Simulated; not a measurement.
# Al2Ge4Er4, a composed functional: a self-consistent calculation at fixed positions

Program: an electronic-structure code (development build), plane waves with its own PAW datasets. The cell is a known structure type with other elements put in, then strained and with its atoms displaced. It was generated, and needn't be a real material.

## Input

Lengths are in Å, energies in eV and positions fractional. Keys for the starting density, mixing and convergence are left out.

```yaml
crystal:
  lattice:
    - [-0.036992, 5.581927, -0.15971]
    - [4.903767, -2.823916, 0.082009]
    - [1.902542, 0.198258, -7.563376]
  atoms:
    - { symbol: Al, position: [0.159511, 0.971768, 0.243527] }
    - { symbol: Al, position: [0.836593, 0.027217, 0.775952] }
    - { symbol: Ge, position: [0.29033, 0.250725, 0.496618] }
    - { symbol: Ge, position: [0.012493, 0.733934, 0.988534] }
    - { symbol: Ge, position: [0.738285, 0.718013, 0.482866] }
    - { symbol: Ge, position: [0.017353, 0.284746, 0.01981] }
    - { symbol: Er, position: [0.518387, 0.734364, 0.135006] }
    - { symbol: Er, position: [0.783001, 0.322407, 0.344222] }
    - { symbol: Er, position: [0.51128, 0.273473, 0.866661] }
    - { symbol: Er, position: [0.201246, 0.720541, 0.607246] }
kpoints:
  mp_grid: { grid: [4, 4, 3], shift: [0.5, 0.0, 0.0] }
magnetization:
  spin_polarized: false
scf:
  occupations: { method: fermi_dirac }
  lower_state_search: standard
hamiltonian:
  pseudopotentials: { kind: paw }
  xc: { exchange: r2scan, correlation: pbesol }
basis:
  ecutwfc: 500
```

## Result

- Free energy: -66755.2688 eV per cell, -6675.5269 eV per atom (its zero depends on the PAW datasets)
- Energy extrapolated to zero smearing: -66754.5397 eV per cell
- Valence electrons: 150
- k-points at the start of the run: 24
- Spin: not polarised

Electrons near each atom are the smooth valence density's integral over a sphere (radii in Å: Al 1.40, Ge 1.40, Er 1.40). The spheres may overlap, only waves up to 11 Å⁻¹ are summed, and the values aren't ionic charges.

| Atom | Electrons |
|---|---|
| Al 1 | 2.26 |
| Al 2 | 2.07 |
| Ge 3 | 13.22 |
| Ge 4 | 13.27 |
| Ge 5 | 13.26 |
| Ge 6 | 13.29 |
| Er 7 | 20.05 |
| Er 8 | 20.07 |
| Er 9 | 20.03 |
| Er 10 | 20.03 |

Long-wave Fourier components of the smooth valence density, as its integral over the cell times exp(-iG·r), in electrons:

| h k l | d, Å | Re | Im |
|---|---|---|---|
| 0 0 1 | 7.555 | 0.23 | -6.74 |
| 1 -1 0 | 4.862 | -9.44 | -11.4 |
| 1 0 0 | 4.750 | -5.50 | 2.00 |
| 0 1 0 | 4.737 | -18.7 | 1.67 |
| 0 1 1 | 4.544 | 4.51 | 0.02 |
| 1 0 1 | 4.371 | 21.3 | 3.28 |
| 1 -1 -1 | 4.238 | -22.3 | 8.24 |
| 1 -1 1 | 3.954 | 23.1 | 7.95 |
| 0 0 2 | 3.777 | 34.7 | 1.22 |
| 1 0 -1 | 3.744 | -25.2 | 3.26 |
| 0 1 -1 | 3.634 | 1.48 | -7.85 |
| 0 1 2 | 3.384 | 48.5 | 4.17 |
| 1 0 2 | 3.238 | -10.1 | -13.9 |
| 1 -1 -2 | 3.099 | -16.9 | -4.71 |

This state isn't known to be the ground state.
